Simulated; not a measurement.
# Lu2O8Cr2, PBE: a self-consistent calculation at fixed positions

Program: an electronic-structure code (development build), plane waves with its own PAW datasets. The cell is strained, with displaced atoms. It was generated, and needn't be a real material.

## Input

Lengths are in Å, energies in eV and positions fractional. Keys for the starting density, mixing and convergence are left out.

```yaml
crystal:
  lattice:
    - [-3.473564, 3.466602, 3.118275]
    - [3.479288, -3.431066, 3.084472]
    - [3.552826, 3.510328, -3.077982]
  atoms:
    - { symbol: Lu, position: [0.001551, 0.004797, 0.00036] }
    - { symbol: Lu, position: [0.754011, 0.252006, 0.499966] }
    - { symbol: O, position: [0.510669, 0.333503, 0.186509] }
    - { symbol: O, position: [0.084946, 0.404456, 0.326699] }
    - { symbol: O, position: [0.152729, 0.330848, 0.815151] }
    - { symbol: O, position: [0.084444, 0.75972, 0.67743] }
    - { symbol: O, position: [0.234625, 0.914289, 0.316397] }
    - { symbol: O, position: [0.668314, 0.48709, 0.821272] }
    - { symbol: O, position: [0.590882, 0.914424, 0.674818] }
    - { symbol: O, position: [0.677476, 0.856862, 0.183726] }
    - { symbol: Cr, position: [0.499448, 0.501887, 0.997719] }
    - { symbol: Cr, position: [0.252399, 0.746335, 0.502752] }
kpoints:
  mp_grid: { grid: [4, 4, 4], shift: [0.5, 0.5, 0.5] }
magnetization:
  spin_polarized: false
scf:
  occupations: { method: fermi_dirac }
  lower_state_search: "off"
hamiltonian:
  pseudopotentials: { kind: paw }
  xc: pbe
basis:
  ecutwfc: 420
```

## Result

- Free energy: -40769.9315 eV per cell, -3397.4943 eV per atom (its zero depends on the PAW datasets)
- Energy extrapolated to zero smearing: -40769.7872 eV per cell
- Valence electrons: 126
- k-points at the start of the run: 32
- Spin: not polarised

Electrons near each atom are the smooth valence density's integral over a sphere (radii in Å: Lu 1.40, O 0.95, Cr 1.40). The spheres may overlap, only waves up to 11 Å⁻¹ are summed, and the values aren't ionic charges.

| Atom | Electrons |
|---|---|
| Lu 1 | 22.86 |
| Lu 2 | 22.90 |
| O 3 | 5.77 |
| O 4 | 5.83 |
| O 5 | 5.80 |
| O 6 | 5.81 |
| O 7 | 5.77 |
| O 8 | 5.80 |
| O 9 | 5.84 |
| O 10 | 5.77 |
| Cr 11 | 16.89 |
| Cr 12 | 17.44 |

Long-wave Fourier components of the smooth valence density, as its integral over the cell times exp(-iG·r), in electrons:

| h k l | d, Å | Re | Im |
|---|---|---|---|
| 0 0 1 | 5.009 | -0.76 | 0.11 |
| 1 -1 0 | 4.897 | -0.10 | 1.30 |
| 1 0 0 | 4.662 | 7.65 | 6.66 |
| 0 1 0 | 4.655 | 6.61 | -7.57 |
| 1 0 -1 | 4.647 | 6.35 | -6.80 |
| 0 1 -1 | 4.609 | 8.06 | 7.27 |
| 1 -1 -1 | 3.515 | 64.6 | -0.14 |
| 1 -1 1 | 3.488 | 64.1 | -0.86 |
| 1 1 -1 | 3.101 | -0.64 | -0.15 |
| 0 1 1 | 2.829 | 1.35 | -0.19 |
| 1 0 1 | 2.823 | 1.03 | -1.03 |
| 1 0 -2 | 2.814 | 1.83 | 1.23 |
| 0 1 -2 | 2.798 | -0.35 | -0.01 |
| 2 -1 -1 | 2.785 | 0.85 | 0.34 |

This state isn't known to be the ground state.
